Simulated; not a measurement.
# WBr, r2SCAN: a self-consistent calculation at fixed positions

Program: an electronic-structure code (development build), plane waves with its own PAW datasets. The cell is a known structure type with other elements put in, at an estimated volume. It was generated, and needn't be a real material.

## Input

Lengths are in Å, energies in eV and positions fractional. Keys for the starting density, mixing and convergence are left out.

```yaml
crystal:
  lattice:
    - [-3.028329, 3.074667, 0.0]
    - [3.028329, 0.0, 3.305267]
    - [3.028329, 3.074667, 0.0]
  atoms:
    - { symbol: W, position: [0.0, 0.0, 0.0] }
    - { symbol: Br, position: [0.5, 0.0, 0.5] }
kpoints:
  mp_grid: { grid: [5, 5, 5], shift: [0.0, 0.0, 0.0] }
magnetization:
  spin_polarized: false
scf:
  occupations: { method: fermi_dirac, width: 0.1126 }
  lower_state_search: "off"
hamiltonian:
  pseudopotentials: { kind: paw }
  xc: r2scan
basis:
  ecutwfc: 500
```

## Result

- Free energy: -13183.3723 eV per cell, -6591.6861 eV per atom (its zero depends on the PAW datasets)
- Energy extrapolated to zero smearing: -13183.2091 eV per cell
- Valence electrons: 21
- k-points at the start of the run: 27
- Spin: not polarised

Electrons near each atom are the smooth valence density's integral over a sphere (radii in Å: W 1.40, Br 1.40). The spheres may overlap, only waves up to 11 Å⁻¹ are summed, and the values aren't ionic charges.

| Atom | Electrons |
|---|---|
| W 1 | 11.84 |
| Br 2 | 5.97 |

Long-wave Fourier components of the smooth valence density, as its integral over the cell times exp(-iG·r), in electrons:

| h k l | d, Å | Re | Im |
|---|---|---|---|
| 1 0 0 | 3.613 | 4.99 | 0.00 |
| 1 -1 0 | 3.613 | 4.99 | 0.00 |
| 0 0 1 | 3.613 | 4.99 | 0.00 |
| 0 1 1 | 3.613 | 4.99 | 0.00 |
| 0 1 0 | 3.305 | 11.2 | 0.00 |
| 1 0 1 | 3.075 | 10.3 | 0.00 |
| 1 -1 -1 | 3.028 | 10.1 | 0.00 |
| 1 1 1 | 2.251 | 6.33 | 0.00 |
| 1 -1 1 | 2.251 | 6.33 | 0.00 |
| 1 0 -1 | 2.233 | 6.22 | 0.00 |
| 1 -2 -1 | 2.233 | 6.22 | 0.00 |
| 2 -1 0 | 2.158 | 5.75 | 0.00 |
| 0 1 2 | 2.158 | 5.75 | 0.00 |
| 0 1 -1 | 1.962 | 3.20 | 0.00 |

This state isn't known to be the ground state.
